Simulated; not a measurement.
# Au6Os2, a composed functional: a self-consistent calculation at fixed positions

Program: an electronic-structure code (development build), plane waves with its own PAW datasets. The cell is a known structure type with other elements put in, at an estimated volume. It was generated, and needn't be a real material.

## Input

Lengths are in Å, energies in eV and positions fractional. Keys for the starting density, mixing and convergence are left out.

```yaml
crystal:
  lattice:
    - [5.146001, 0.0, 0.0]
    - [0.0, 5.146001, 0.0]
    - [0.0, 0.0, 5.146001]
  atoms:
    - { symbol: Au, position: [0.25, 0.0, 0.5] }
    - { symbol: Au, position: [0.5, 0.75, 0.0] }
    - { symbol: Au, position: [0.75, 0.0, 0.5] }
    - { symbol: Au, position: [0.5, 0.25, 0.0] }
    - { symbol: Au, position: [0.0, 0.5, 0.75] }
    - { symbol: Au, position: [0.0, 0.5, 0.25] }
    - { symbol: Os, position: [0.0, 0.0, 0.0] }
    - { symbol: Os, position: [0.5, 0.5, 0.5] }
kpoints:
  mp_grid: { grid: [4, 4, 4], shift: [0.0, 0.0, 0.0] }
magnetization:
  spin_polarized: false
scf:
  occupations: { method: fermi_dirac }
  lower_state_search: "off"
hamiltonian:
  pseudopotentials: { kind: paw }
  xc: { exchange: r2scan, correlation: pbesol }
basis:
  ecutwfc: 500
```

## Result

- Free energy: -101879.2952 eV per cell, -12734.9119 eV per atom (its zero depends on the PAW datasets)
- Energy extrapolated to zero smearing: -101879.1165 eV per cell
- Valence electrons: 146
- k-points at the start of the run: 10
- Spin: not polarised

Electrons near each atom are the smooth valence density's integral over a sphere (radii in Å: Au 1.40, Os 1.40). The spheres may overlap, only waves up to 11 Å⁻¹ are summed, and the values aren't ionic charges.

| Atom | Electrons |
|---|---|
| Au 1 | 18.00 |
| Au 2 | 18.00 |
| Au 3 | 18.00 |
| Au 4 | 18.00 |
| Au 5 | 18.00 |
| Au 6 | 18.00 |
| Os 7 | 14.63 |
| Os 8 | 14.63 |

Long-wave Fourier components of the smooth valence density, as its integral over the cell times exp(-iG·r), in electrons:

| h k l | d, Å | Re | Im |
|---|---|---|---|
| 0 1 1 | 3.639 | -5.54 | 0.00 |
| 0 1 -1 | 3.639 | -5.54 | 0.00 |
| 1 0 1 | 3.639 | -5.54 | 0.00 |
| 1 0 -1 | 3.639 | -5.54 | 0.00 |
| 1 1 0 | 3.639 | -5.54 | 0.00 |
| 1 -1 0 | 3.639 | -5.54 | 0.00 |
| 0 0 2 | 2.573 | 35.3 | 0.00 |
| 0 2 0 | 2.573 | 35.3 | 0.00 |
| 2 0 0 | 2.573 | 35.3 | 0.00 |
| 0 1 2 | 2.301 | 35.0 | 0.00 |
| 0 1 -2 | 2.301 | 35.0 | 0.00 |
| 0 2 1 | 2.301 | -35.0 | 0.00 |
| 0 2 -1 | 2.301 | -35.0 | 0.00 |
| 1 0 2 | 2.301 | -35.0 | 0.00 |

This state isn't known to be the ground state.
